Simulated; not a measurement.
# Te10Hf2, PBE: a self-consistent calculation at fixed positions

Program: an electronic-structure code (development build), plane waves with its own PAW datasets. The cell is strained, with displaced atoms. It was generated, and needn't be a real material.

## Input

Lengths are in Å, energies in eV and positions fractional. Keys for the starting density, mixing and convergence are left out.

```yaml
crystal:
  lattice:
    - [3.985789, -0.028305, 0.025818]
    - [2.0445, -7.470843, -0.128654]
    - [-0.089195, -0.268239, -13.641697]
  atoms:
    - { symbol: Te, position: [0.601765, 0.662349, 0.759526] }
    - { symbol: Te, position: [0.260471, 0.297752, 0.259273] }
    - { symbol: Te, position: [0.24274, 0.58253, 0.561681] }
    - { symbol: Te, position: [0.730921, 0.394118, 0.072188] }
    - { symbol: Te, position: [0.806612, 0.422565, 0.422505] }
    - { symbol: Te, position: [0.250197, 0.585416, 0.93892] }
    - { symbol: Hf, position: [0.227228, 0.397093, 0.717444] }
    - { symbol: Hf, position: [0.659262, 0.567929, 0.245] }
    - { symbol: Te, position: [0.89147, 0.143213, 0.836801] }
    - { symbol: Te, position: [0.123217, 0.83915, 0.360536] }
    - { symbol: Te, position: [0.012148, 0.875171, 0.117782] }
    - { symbol: Te, position: [0.922914, 0.172904, 0.646385] }
kpoints:
  mp_grid: { grid: [5, 3, 2], shift: [0.0, 0.0, 0.0] }
magnetization:
  spin_polarized: false
scf:
  occupations: { method: fermi_dirac }
  lower_state_search: "off"
hamiltonian:
  pseudopotentials: { kind: paw }
  xc: pbe
basis:
  ecutwfc: 420
```

## Result

- Free energy: -101243.4349 eV per cell, -8436.9529 eV per atom (its zero depends on the PAW datasets)
- Energy extrapolated to zero smearing: -101243.3545 eV per cell
- Valence electrons: 212
- k-points at the start of the run: 16
- Spin: not polarised

Electrons near each atom are the smooth valence density's integral over a sphere (radii in Å: Te 1.40, Hf 1.40). The spheres may overlap, only waves up to 11 Å⁻¹ are summed, and the values aren't ionic charges.

| Atom | Electrons |
|---|---|
| Te 1 | 14.13 |
| Te 2 | 14.16 |
| Te 3 | 14.20 |
| Te 4 | 14.15 |
| Te 5 | 14.17 |
| Te 6 | 14.02 |
| Hf 7 | 24.17 |
| Hf 8 | 23.99 |
| Te 9 | 14.11 |
| Te 10 | 13.95 |
| Te 11 | 13.90 |
| Te 12 | 14.29 |

Long-wave Fourier components of the smooth valence density, as its integral over the cell times exp(-iG·r), in electrons:

| h k l | d, Å | Re | Im |
|---|---|---|---|
| 0 0 1 | 13.633 | -3.89 | 0.29 |
| 0 1 0 | 7.452 | -68.1 | -8.76 |
| 0 0 2 | 6.817 | -48.1 | -8.35 |
| 0 1 1 | 6.648 | 28.5 | 5.94 |
| 0 1 -1 | 6.435 | -14.0 | 2.87 |
| 0 1 2 | 5.130 | 2.64 | 16.8 |
| 0 1 -2 | 4.935 | 21.9 | 7.14 |
| 0 0 3 | 4.544 | 14.0 | -8.50 |
| 0 1 3 | 3.949 | -14.7 | -17.8 |
| 1 1 0 | 3.864 | 37.3 | -11.2 |
| 1 0 0 | 3.836 | 23.3 | -4.61 |
| 0 1 -3 | 3.815 | -4.64 | -0.24 |
| 0 2 0 | 3.726 | 10.5 | 2.44 |
| 1 1 -1 | 3.720 | 29.1 | 8.80 |

This state isn't known to be the ground state.
